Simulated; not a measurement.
# RuBr2, r2SCAN: a self-consistent calculation at fixed positions

Program: an electronic-structure code (development build), plane waves with its own PAW datasets. The cell is a known structure type with other elements put in, then strained and with its atoms displaced. It was generated, and needn't be a real material.

## Input

Lengths are in Å, energies in eV and positions fractional. Keys for the starting density, mixing and convergence are left out.

```yaml
crystal:
  lattice:
    - [3.787382, 0.016852, 0.002726]
    - [-1.879096, 3.232229, 0.024979]
    - [0.004469, 0.049867, 6.135217]
  atoms:
    - { symbol: Ru, position: [0.911059, 0.002976, 0.995988] }
    - { symbol: Br, position: [0.428791, 0.659473, 0.280814] }
    - { symbol: Br, position: [0.618239, 0.226945, 0.765463] }
kpoints:
  mp_grid: { grid: [6, 6, 3], shift: [0.5, 0.5, 0.0] }
magnetization:
  spin_polarized: false
scf:
  occupations: { method: fermi_dirac, width: 0.0188 }
  lower_state_search: "off"
hamiltonian:
  pseudopotentials: { kind: paw }
  xc: r2scan
basis:
  ecutwfc: 500
```

## Result

- Free energy: -11475.4167 eV per cell, -3825.1389 eV per atom (its zero depends on the PAW datasets)
- Energy extrapolated to zero smearing: -11475.4167 eV per cell
- Valence electrons: 30
- k-points at the start of the run: 54
- Spin: not polarised

Electrons near each atom are the smooth valence density's integral over a sphere (radii in Å: Ru 1.40, Br 1.40). The spheres may overlap, only waves up to 11 Å⁻¹ are summed, and the values aren't ionic charges.

| Atom | Electrons |
|---|---|
| Ru 1 | 15.10 |
| Br 2 | 6.15 |
| Br 3 | 6.32 |

Long-wave Fourier components of the smooth valence density, as its integral over the cell times exp(-iG·r), in electrons:

| h k l | d, Å | Re | Im |
|---|---|---|---|
| 0 0 1 | 6.135 | 13.4 | 0.38 |
| 1 0 0 | 3.283 | 3.36 | 6.36 |
| 1 -1 0 | 3.257 | 6.44 | 6.84 |
| 0 1 0 | 3.240 | 8.99 | -0.65 |
| 0 0 2 | 3.067 | 4.23 | 2.27 |
| 1 0 1 | 2.906 | 5.11 | 6.12 |
| 1 -1 -1 | 2.885 | 3.44 | 6.65 |
| 0 1 1 | 2.885 | 14.3 | 1.14 |
| 1 0 -1 | 2.883 | 11.0 | 4.66 |
| 1 -1 1 | 2.869 | 11.5 | 2.41 |
| 0 1 -1 | 2.846 | 4.89 | -2.86 |
| 1 0 2 | 2.252 | 7.89 | 3.13 |
| 0 1 2 | 2.246 | 7.32 | 0.27 |
| 1 -1 -2 | 2.241 | 7.10 | 3.29 |

This state isn't known to be the ground state.
